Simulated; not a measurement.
# Rh4Sb8, r2SCAN: a self-consistent calculation at fixed positions

Program: an electronic-structure code (development build), plane waves with its own PAW datasets. The cell is a known structure type with other elements put in, then strained and with its atoms displaced. It was generated, and needn't be a real material.

## Input

Lengths are in Å, energies in eV and positions fractional. Keys for the starting density, mixing and convergence are left out.

```yaml
crystal:
  lattice:
    - [6.739371, 0.005592, -0.096714]
    - [0.005487, 6.555506, 0.027023]
    - [-3.084299, 0.021892, 5.945756]
  atoms:
    - { symbol: Rh, position: [0.270694, 0.00195, 0.283586] }
    - { symbol: Rh, position: [0.722133, 0.512302, 0.222224] }
    - { symbol: Rh, position: [0.736038, 0.984097, 0.724061] }
    - { symbol: Rh, position: [0.277029, 0.483241, 0.784569] }
    - { symbol: Sb, position: [0.341114, 0.368826, 0.175554] }
    - { symbol: Sb, position: [0.650901, 0.872016, 0.31813] }
    - { symbol: Sb, position: [0.652377, 0.630262, 0.83033] }
    - { symbol: Sb, position: [0.345096, 0.137065, 0.686238] }
    - { symbol: Sb, position: [0.15433, 0.649596, 0.370221] }
    - { symbol: Sb, position: [0.842242, 0.126535, 0.153634] }
    - { symbol: Sb, position: [0.849689, 0.362513, 0.642239] }
    - { symbol: Sb, position: [0.155804, 0.869122, 0.867398] }
kpoints:
  mp_grid: { grid: [3, 3, 3], shift: [0.0, 0.5, 0.5] }
magnetization:
  spin_polarized: false
scf:
  occupations: { method: methfessel_paxton, width: 0.0386 }
  lower_state_search: "off"
hamiltonian:
  pseudopotentials: { kind: paw }
  xc: r2scan
basis:
  ecutwfc: 500
```

## Result

- Free energy: -77659.4722 eV per cell, -6471.6227 eV per atom (its zero depends on the PAW datasets)
- Energy extrapolated to zero smearing: -77659.4722 eV per cell
- Valence electrons: 188
- k-points at the start of the run: 14
- Spin: not polarised

Electrons near each atom are the smooth valence density's integral over a sphere (radii in Å: Rh 1.40, Sb 1.40). The spheres may overlap, only waves up to 11 Å⁻¹ are summed, and the values aren't ionic charges.

| Atom | Electrons |
|---|---|
| Rh 1 | 16.51 |
| Rh 2 | 16.49 |
| Rh 3 | 16.45 |
| Rh 4 | 16.56 |
| Sb 5 | 13.23 |
| Sb 6 | 13.31 |
| Sb 7 | 13.26 |
| Sb 8 | 13.25 |
| Sb 9 | 13.16 |
| Sb 10 | 13.19 |
| Sb 11 | 13.15 |
| Sb 12 | 13.19 |

Long-wave Fourier components of the smooth valence density, as its integral over the cell times exp(-iG·r), in electrons:

| h k l | d, Å | Re | Im |
|---|---|---|---|
| 0 1 0 | 6.555 | 1.66 | 1.23 |
| 1 0 0 | 5.938 | -8.46 | -0.50 |
| 0 0 1 | 5.901 | 1.01 | -0.46 |
| 1 0 -1 | 5.766 | -3.00 | -0.93 |
| 1 1 0 | 4.412 | -1.11 | 0.28 |
| 0 1 1 | 4.404 | -2.55 | -1.73 |
| 1 -1 0 | 4.389 | 5.40 | 0.08 |
| 0 1 -1 | 4.368 | -6.91 | 1.73 |
| 1 -1 -1 | 4.336 | 32.5 | -2.09 |
| 1 1 -1 | 4.323 | 28.6 | 2.51 |
| 1 0 1 | 3.448 | -0.79 | 0.40 |
| 2 0 -1 | 3.368 | 2.30 | -1.49 |
| 1 0 -2 | 3.348 | -7.90 | -2.11 |
| 0 2 0 | 3.278 | 37.1 | 3.08 |

This state isn't known to be the ground state.
